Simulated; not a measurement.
# PbTiO3, r2SCAN: a self-consistent calculation at fixed positions

Program: an electronic-structure code (development build), plane waves with its own PAW datasets. The cell is strained, with displaced atoms. It was generated, and needn't be a real material.

## Input

Lengths are in Å, energies in eV and positions fractional. Keys for the starting density, mixing and convergence are left out.

```yaml
crystal:
  lattice:
    - [3.930345, -0.033962, -0.017704]
    - [-0.033962, 3.91899, -0.069274]
    - [-0.017704, -0.069274, 3.832222]
  atoms:
    - { symbol: Pb, position: [0.964751, 0.984678, 0.007933] }
    - { symbol: Ti, position: [0.517531, 0.521132, 0.483744] }
    - { symbol: O, position: [0.020179, 0.494968, 0.497874] }
    - { symbol: O, position: [0.514403, 0.974321, 0.48599] }
    - { symbol: O, position: [0.504942, 0.516398, 0.013313] }
kpoints:
  mp_grid: { grid: [5, 5, 5], shift: [0.5, 0.0, 0.0] }
magnetization:
  spin_polarized: false
scf:
  occupations: { method: methfessel_paxton, width: 0.0233 }
hamiltonian:
  pseudopotentials: { kind: paw }
  xc: r2scan
basis:
  ecutwfc: 500
```

## Result

- Free energy: -16135.3758 eV per cell, -3227.0752 eV per atom (its zero depends on the PAW datasets)
- Energy extrapolated to zero smearing: -16135.3758 eV per cell
- Valence electrons: 44
- k-points at the start of the run: 63
- Spin: not polarised

Electrons near each atom are the smooth valence density's integral over a sphere (radii in Å: Pb 1.40, Ti 1.40, O 0.95). The spheres may overlap, only waves up to 11 Å⁻¹ are summed, and the values aren't ionic charges.

| Atom | Electrons |
|---|---|
| Pb 1 | 11.83 |
| Ti 2 | 12.39 |
| O 3 | 5.75 |
| O 4 | 5.79 |
| O 5 | 5.80 |

Long-wave Fourier components of the smooth valence density, as the integral over the cell of the density times exp(-iG·r), in electrons:

| h k l | d, Å | Re | Im |
|---|---|---|---|
| 1 0 0 | 3.930 | -4.53 | 2.93 |
| 0 1 0 | 3.917 | -4.39 | 3.23 |
| 0 0 1 | 3.830 | -4.32 | -2.26 |
| 1 -1 0 | 2.799 | 9.51 | 3.11 |
| 0 1 -1 | 2.789 | 9.07 | -0.79 |
| 1 0 -1 | 2.756 | 8.79 | -0.01 |
| 1 1 0 | 2.750 | 8.65 | -0.01 |
| 1 0 1 | 2.730 | 9.08 | 2.06 |
| 0 1 1 | 2.691 | 9.16 | 0.03 |
| 1 -1 1 | 2.280 | 10.5 | -1.49 |
| 1 1 -1 | 2.268 | 10.5 | 3.17 |
| 1 -1 -1 | 2.240 | 9.98 | 0.09 |
| 1 1 1 | 2.201 | 9.82 | 1.60 |
| 2 0 0 | 1.965 | 17.2 | -0.73 |

This state isn't known to be the ground state.
